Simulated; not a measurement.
# Cs2Y2Cd2Se6, r2SCAN: a self-consistent calculation at fixed positions

Program: an electronic-structure code (development build), plane waves with its own PAW datasets. The cell is a known structure type with other elements put in, at an estimated volume, with no exact symmetry. It was generated, and needn't be a real material.

## Input

Lengths are in Å, energies in eV and positions fractional. Keys for the starting density, mixing and convergence are left out.

```yaml
crystal:
  lattice:
    - [4.08773891, -0.02661004, 0.01371385]
    - [2.09352571, -7.73783415, 0.0080231]
    - [-0.03579781, 0.00163134, -10.71136674]
  atoms:
    - { symbol: Cs, position: [0.769598, 0.525683, 0.767606] }
    - { symbol: Cs, position: [0.241, 0.47792, 0.258763] }
    - { symbol: "Y", position: [0.967342, 0.982232, 0.99529] }
    - { symbol: "Y", position: [0.015915, 0.989718, 0.473718] }
    - { symbol: Cd, position: [0.524673, 0.088983, 0.769451] }
    - { symbol: Cd, position: [0.53832, 0.882083, 0.241789] }
    - { symbol: Se, position: [0.422579, 0.236831, 0.952243] }
    - { symbol: Se, position: [0.562717, 0.765529, 0.454533] }
    - { symbol: Se, position: [0.657595, 0.727554, 0.059963] }
    - { symbol: Se, position: [0.355458, 0.238232, 0.552662] }
    - { symbol: Se, position: [0.027338, 0.860771, 0.752896] }
    - { symbol: Se, position: [0.954639, 0.118496, 0.23643] }
kpoints:
  mp_grid: { grid: [5, 3, 2], shift: [0.0, 0.5, 0.0] }
magnetization:
  spin_polarized: false
scf:
  occupations: { method: fermi_dirac }
  lower_state_search: "off"
hamiltonian:
  pseudopotentials: { kind: paw }
  xc: r2scan
basis:
  ecutwfc: 500
```

## Result

- Free energy: -68512.6489 eV per cell, -5709.3874 eV per atom (its zero depends on the PAW datasets)
- Energy extrapolated to zero smearing: -68512.6489 eV per cell
- Valence electrons: 176
- k-points at the start of the run: 16
- Spin: not polarised

Electrons near each atom are the smooth valence density's integral over a sphere (radii in Å: Cs 1.40, Y 1.40, Cd 1.40, Se 1.40). The spheres may overlap, only waves up to 11 Å⁻¹ are summed, and the values aren't ionic charges.

| Atom | Electrons |
|---|---|
| Cs 1 | 6.72 |
| Cs 2 | 6.71 |
| Y 3 | 8.91 |
| Y 4 | 8.93 |
| Cd 5 | 19.12 |
| Cd 6 | 19.08 |
| Se 7 | 15.33 |
| Se 8 | 15.31 |
| Se 9 | 15.30 |
| Se 10 | 15.11 |
| Se 11 | 15.27 |
| Se 12 | 15.21 |

Long-wave Fourier components of the smooth valence density, as its integral over the cell times exp(-iG·r), in electrons:

| h k l | d, Å | Re | Im |
|---|---|---|---|
| 0 0 1 | 10.711 | 5.17 | -1.87 |
| 0 1 0 | 7.724 | 56.1 | 5.68 |
| 0 1 -1 | 6.266 | -16.8 | -1.60 |
| 0 1 1 | 6.264 | 17.2 | -0.67 |
| 0 0 2 | 5.356 | -12.9 | 2.96 |
| 0 1 -2 | 4.402 | -20.0 | -7.37 |
| 0 1 2 | 4.401 | -15.7 | 0.47 |
| 1 1 0 | 3.964 | -26.4 | 5.49 |
| 1 0 0 | 3.939 | -29.4 | 7.75 |
| 0 2 0 | 3.862 | -20.8 | -1.51 |
| 1 1 -1 | 3.726 | 33.0 | 9.68 |
| 1 1 1 | 3.710 | -34.8 | 7.29 |
| 1 0 -1 | 3.704 | -8.18 | 12.6 |
| 1 0 1 | 3.689 | 8.40 | 11.8 |

This state isn't known to be the ground state.
